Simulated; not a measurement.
# Al2F10Ga2, a composed functional: a self-consistent calculation at fixed positions

Program: an electronic-structure code (development build), plane waves with its own PAW datasets. The cell is a known structure type with other elements put in, then strained and with its atoms displaced. It was generated, and needn't be a real material.

## Input

Lengths are in Å, energies in eV and positions fractional. Keys for the starting density, mixing and convergence are left out.

```yaml
crystal:
  lattice:
    - [-9.318734, -0.320019, -0.003747]
    - [0.001406, -0.165907, 3.664038]
    - [0.165912, 5.041547, 1.603781]
  atoms:
    - { symbol: Al, position: [0.747153, 0.825057, 0.413298] }
    - { symbol: Al, position: [0.267691, 0.225358, 0.58383] }
    - { symbol: F, position: [0.88195, 0.704383, 0.661974] }
    - { symbol: F, position: [0.117972, 0.374835, 0.356558] }
    - { symbol: F, position: [0.601517, 0.743393, 0.65255] }
    - { symbol: F, position: [0.381201, 0.342898, 0.350029] }
    - { symbol: F, position: [0.747522, 0.265031, 0.394193] }
    - { symbol: F, position: [0.245777, 0.667233, 0.598502] }
    - { symbol: F, position: [0.882217, 0.924635, 0.130933] }
    - { symbol: F, position: [0.115356, 0.03596, 0.909021] }
    - { symbol: F, position: [0.614956, 0.939867, 0.125539] }
    - { symbol: F, position: [0.397031, 0.058931, 0.885143] }
    - { symbol: Ga, position: [0.007842, 0.475441, 0.006241] }
    - { symbol: Ga, position: [0.501458, 0.499097, 0.994384] }
kpoints:
  mp_grid: { grid: [2, 5, 4], shift: [0.5, 0.5, 0.0] }
magnetization:
  spin_polarized: false
scf:
  occupations: { method: methfessel_paxton, width: 0.0149 }
  lower_state_search: "off"
hamiltonian:
  pseudopotentials: { kind: paw }
  xc: { exchange: { slater: 0.41, pbe: 0.59 }, correlation: lyp }
basis:
  ecutwfc: 420
```

## Result

- Free energy: -16527.2878 eV per cell, -1180.5206 eV per atom (its zero depends on the PAW datasets)
- Energy extrapolated to zero smearing: -16527.2878 eV per cell
- Valence electrons: 102
- k-points at the start of the run: 20
- Spin: not polarised

Electrons near each atom are the smooth valence density's integral over a sphere (radii in Å: Al 1.40, F 0.96, Ga 1.40). The spheres may overlap, only waves up to 11 Å⁻¹ are summed, and the values aren't ionic charges.

| Atom | Electrons |
|---|---|
| Al 1 | 4.77 |
| Al 2 | 4.80 |
| F 3 | 6.75 |
| F 4 | 6.76 |
| F 5 | 6.71 |
| F 6 | 6.78 |
| F 7 | 6.83 |
| F 8 | 6.81 |
| F 9 | 6.67 |
| F 10 | 6.65 |
| F 11 | 6.73 |
| F 12 | 6.72 |
| Ga 13 | 11.83 |
| Ga 14 | 11.87 |

Long-wave Fourier components of the smooth valence density, as its integral over the cell times exp(-iG·r), in electrons:

| h k l | d, Å | Re | Im |
|---|---|---|---|
| 1 0 0 | 9.303 | -1.09 | -0.54 |
| 0 0 1 | 5.100 | 13.3 | -1.40 |
| 2 0 0 | 4.652 | 13.5 | -1.46 |
| 1 0 -1 | 4.603 | -5.57 | 1.59 |
| 1 0 1 | 4.352 | 6.17 | -1.58 |
| 2 0 -1 | 3.557 | 31.3 | -3.13 |
| 0 1 0 | 3.542 | -9.65 | 1.48 |
| 0 1 1 | 3.345 | -11.9 | 0.57 |
| 1 1 0 | 3.330 | -10.7 | 6.63 |
| 2 0 1 | 3.328 | 29.0 | 0.52 |
| 1 -1 0 | 3.290 | 6.86 | 6.77 |
| 1 -1 -1 | 3.175 | -6.24 | -4.60 |
| 1 1 1 | 3.122 | 9.52 | -6.33 |
| 3 0 0 | 3.101 | -2.93 | -0.99 |

This state isn't known to be the ground state.
